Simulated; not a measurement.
# Nb6Ga2ZnAuCl3, PBE: a self-consistent calculation at fixed positions

Program: an electronic-structure code (development build), plane waves with its own PAW datasets. The cell is a stack of two films. It was generated, and needn't be a real material.

## Input

Lengths are in Å, energies in eV and positions fractional. Keys for the starting density, mixing and convergence are left out.

```yaml
crystal:
  lattice:
    - [5.088577, -0.017408, -0.021591]
    - [-0.017408, 4.943223, 0.017646]
    - [-0.045929, 0.037537, 10.650719]
  atoms:
    - { symbol: Nb, position: [0.65707, 0.272439, 0.473339] }
    - { symbol: Nb, position: [0.923765, 0.03825, 0.207603] }
    - { symbol: Nb, position: [0.146011, 0.274537, 0.473815] }
    - { symbol: Nb, position: [0.914821, 0.536294, 0.193544] }
    - { symbol: Nb, position: [0.394278, 0.793531, 0.071241] }
    - { symbol: Nb, position: [0.391329, 0.77699, 0.340176] }
    - { symbol: Ga, position: [0.399697, 0.297402, 0.201418] }
    - { symbol: Ga, position: [0.891781, 0.782081, 0.474367] }
    - { symbol: Zn, position: [0.130406, 0.947799, 0.671968] }
    - { symbol: Au, position: [0.639824, 0.450091, 0.883968] }
    - { symbol: Cl, position: [0.115762, 0.439482, 0.688857] }
    - { symbol: Cl, position: [0.132545, 0.927243, 0.876452] }
    - { symbol: Cl, position: [0.645639, 0.972881, 0.684836] }
kpoints:
  mp_grid: { grid: [4, 4, 2], shift: [0.0, 0.0, 0.5] }
magnetization:
  spin_polarized: false
scf:
  occupations: { method: fermi_dirac }
  lower_state_search: "off"
hamiltonian:
  pseudopotentials: { kind: paw }
  xc: pbe
basis:
  ecutwfc: 420
```

## Result

- Free energy: -54585.2508 eV per cell, -4198.8654 eV per atom (its zero depends on the PAW datasets)
- Energy extrapolated to zero smearing: -54585.0817 eV per cell
- Valence electrons: 156
- k-points at the start of the run: 16
- Spin: not polarised

Electrons near each atom are the smooth valence density's integral over a sphere (radii in Å: Nb 1.40, Ga 1.40, Zn 1.40, Au 1.40, Cl 1.28). The spheres may overlap, only waves up to 11 Å⁻¹ are summed, and the values aren't ionic charges.

| Atom | Electrons |
|---|---|
| Nb 1 | 11.46 |
| Nb 2 | 11.51 |
| Nb 3 | 11.61 |
| Nb 4 | 11.49 |
| Nb 5 | 11.11 |
| Nb 6 | 11.18 |
| Ga 7 | 12.25 |
| Ga 8 | 12.24 |
| Zn 9 | 11.54 |
| Au 10 | 17.66 |
| Cl 11 | 6.30 |
| Cl 12 | 6.30 |
| Cl 13 | 6.24 |

Long-wave Fourier components of the smooth valence density, as its integral over the cell times exp(-iG·r), in electrons:

| h k l | d, Å | Re | Im |
|---|---|---|---|
| 0 0 1 | 10.650 | -13.0 | -17.8 |
| 0 0 2 | 5.325 | -5.55 | -1.53 |
| 1 0 0 | 5.088 | 3.53 | -0.65 |
| 0 1 0 | 4.943 | 0.26 | -0.39 |
| 1 0 -1 | 4.606 | -14.5 | -2.25 |
| 1 0 1 | 4.576 | -20.5 | 4.16 |
| 0 1 1 | 4.496 | -11.9 | 7.82 |
| 0 1 -1 | 4.472 | -12.0 | 2.49 |
| 1 0 -2 | 3.695 | 9.16 | 21.5 |
| 1 0 2 | 3.663 | -15.9 | -4.63 |
| 0 1 2 | 3.636 | -4.22 | -12.3 |
| 0 1 -2 | 3.610 | -4.36 | 16.3 |
| 1 -1 0 | 3.558 | 9.07 | -19.3 |
| 0 0 3 | 3.550 | -27.6 | 4.58 |

This state isn't known to be the ground state.
